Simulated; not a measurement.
# Pd5Sc5, r2SCAN: a self-consistent calculation at fixed positions

Program: an electronic-structure code (development build), plane waves with its own PAW datasets. The cell is a slab in vacuum. It was generated, and needn't be a real material.

## Input

Lengths are in Å, energies in eV and positions fractional. Keys for the starting density, mixing and convergence are left out.

```yaml
crystal:
  lattice:
    - [3.319337, 0.0, 0.0]
    - [-0.008465, 3.310776, 0.0]
    - [0.0, 0.0, 27.925919]
  atoms:
    - { symbol: Pd, position: [0.016255, 0.968843, 0.082599] }
    - { symbol: Pd, position: [0.047863, 0.050874, 0.213226] }
    - { symbol: Pd, position: [0.913214, 0.998767, 0.326625] }
    - { symbol: Pd, position: [0.88075, 0.947492, 0.44451] }
    - { symbol: Pd, position: [0.92232, 0.00323, 0.564126] }
    - { symbol: Sc, position: [0.497067, 0.498394, 0.033836] }
    - { symbol: Sc, position: [0.495761, 0.456632, 0.148806] }
    - { symbol: Sc, position: [0.459908, 0.453462, 0.26096] }
    - { symbol: Sc, position: [0.53337, 0.500189, 0.392518] }
    - { symbol: Sc, position: [0.376001, 0.436989, 0.50291] }
kpoints:
  mp_grid: { grid: [5, 5, 1], shift: [0.5, 0.0, 0.0] }
magnetization:
  spin_polarized: false
scf:
  occupations: { method: gaussian, width: 0.0101 }
  lower_state_search: "off"
hamiltonian:
  pseudopotentials: { kind: paw }
  xc: r2scan
basis:
  ecutwfc: 500
```

## Result

- Free energy: -45636.9360 eV per cell, -4563.6936 eV per atom (its zero depends on the PAW datasets)
- Energy extrapolated to zero smearing: -45636.9354 eV per cell
- Valence electrons: 145
- k-points at the start of the run: 13
- Spin: not polarised

Electrons near each atom are the smooth valence density's integral over a sphere (radii in Å: Pd 1.40, Sc 1.40). The spheres may overlap, only waves up to 11 Å⁻¹ are summed, and the values aren't ionic charges.

| Atom | Electrons |
|---|---|
| Pd 1 | 17.43 |
| Pd 2 | 17.54 |
| Pd 3 | 17.29 |
| Pd 4 | 17.53 |
| Pd 5 | 17.12 |
| Sc 6 | 9.50 |
| Sc 7 | 9.47 |
| Sc 8 | 9.74 |
| Sc 9 | 9.70 |
| Sc 10 | 9.50 |

Long-wave Fourier components of the smooth valence density, as its integral over the cell times exp(-iG·r), in electrons:

| h k l | d, Å | Re | Im |
|---|---|---|---|
| 0 0 1 | 27.926 | -25.0 | -69.9 |
| 0 0 2 | 13.963 | 17.8 | -13.1 |
| 0 0 3 | 9.309 | -13.5 | -8.70 |
| 0 0 4 | 6.981 | 6.98 | -18.1 |
| 0 0 5 | 5.585 | 0.53 | -8.69 |
| 0 0 6 | 4.654 | -17.4 | -15.4 |
| 0 0 7 | 3.989 | -1.78 | -6.40 |
| 0 0 8 | 3.491 | -26.6 | 13.6 |
| 1 0 0 | 3.319 | 24.1 | 10.6 |
| 0 1 0 | 3.311 | 28.6 | -4.10 |
| 1 0 1 | 3.296 | -8.99 | -23.6 |
| 1 0 -1 | 3.296 | -11.4 | -6.30 |
| 0 1 1 | 3.288 | -17.8 | -11.5 |
| 0 1 -1 | 3.288 | -8.91 | 9.87 |

This state isn't known to be the ground state.
